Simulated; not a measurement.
# O4Li2Cr2, r2SCAN +U: a self-consistent calculation at fixed positions

Program: an electronic-structure code (development build), plane waves with its own PAW datasets. The cell is strained, with displaced atoms. It was generated, and needn't be a real material.

## Input

Lengths are in Å, energies in eV and positions fractional. Keys for the starting density, mixing and convergence are left out.

```yaml
crystal:
  lattice:
    - [4.389338, 2.519915, -0.094477]
    - [-1.498287, 2.580839, 0.019325]
    - [-0.076765, -1.727874, 4.819885]
  atoms:
    - { symbol: O, position: [0.125222, 0.355728, 0.718725] }
    - { symbol: O, position: [0.62407, 0.867861, 0.727534] }
    - { symbol: O, position: [0.376481, 0.129791, 0.274662] }
    - { symbol: O, position: [0.887684, 0.647315, 0.279057] }
    - { symbol: Li, position: [0.993966, 0.99586, 0.997409] }
    - { symbol: Li, position: [0.495109, 0.484661, 0.997993] }
    - { symbol: Cr, position: [0.26154, 0.752584, 0.503624], spin: 3.0 }
    - { symbol: Cr, position: [0.750253, 0.257069, 0.493491], spin: -3.0 }
kpoints:
  mp_grid: { grid: [4, 6, 4], shift: [0.0, 0.0, 0.0] }
magnetization:
  spin_polarized: true
scf:
  occupations: { method: tetrahedron }
hamiltonian:
  pseudopotentials: { kind: paw }
  xc: r2scan
  hubbard:
    projectors: all-electron-ortho-atomic
    sites: [{ species: Cr, l: d, u: 7.72, j: 0.44 }]
    double_counting: amf
basis:
  ecutwfc: 500
```

## Result

- Free energy: -9466.8203 eV per cell, -1183.3525 eV per atom (its zero depends on the PAW datasets)
- Valence electrons: 58
- k-points at the start of the run: 52
- Spin: collinear
- Total spin moment of the cell: about 0.0 μB

Electrons near each atom are the smooth valence density's integral over a sphere (radii in Å: O 0.95, Li 1.40, Cr 1.40). The spheres may overlap, only waves up to 11 Å⁻¹ are summed, and the values aren't ionic charges. The spin moments are the program's own, from other spheres that don't overlap.

| Atom | Electrons | Spin moment, μB |
|---|---|---|
| O 1 | 5.80 | -0.03 |
| O 2 | 5.80 | 0.03 |
| O 3 | 5.81 | -0.03 |
| O 4 | 5.80 | 0.01 |
| Li 5 | 3.19 | 0.00 |
| Li 6 | 3.18 | 0.00 |
| Cr 7 | 14.03 | 0.64 |
| Cr 8 | 13.88 | -0.63 |

Long-wave Fourier components of the smooth valence density, as the integral over the cell of the density times exp(-iG·r), in electrons:

| h k l | d, Å | Re | Im |
|---|---|---|---|
| 1 0 0 | 4.951 | -0.58 | -0.28 |
| 0 0 1 | 4.811 | -22.0 | -0.14 |
| 1 0 -1 | 3.877 | 0.02 | 0.45 |
| 1 0 1 | 3.139 | 0.71 | -0.13 |
| 0 1 0 | 2.861 | 0.39 | -0.02 |
| 0 1 -1 | 2.840 | 0.47 | 0.01 |
| 1 -1 0 | 2.549 | -12.1 | -0.01 |
| 1 1 -1 | 2.529 | -12.0 | 1.53 |
| 2 0 0 | 2.476 | -12.0 | 1.38 |
| 2 0 -1 | 2.415 | 3.88 | -0.49 |
| 1 1 0 | 2.411 | 3.87 | -0.41 |
| 0 0 2 | 2.405 | 4.69 | 0.39 |
| 1 -1 1 | 2.402 | 3.84 | 0.30 |
| 1 0 -2 | 2.366 | 0.79 | 0.19 |

This state isn't known to be the ground state.
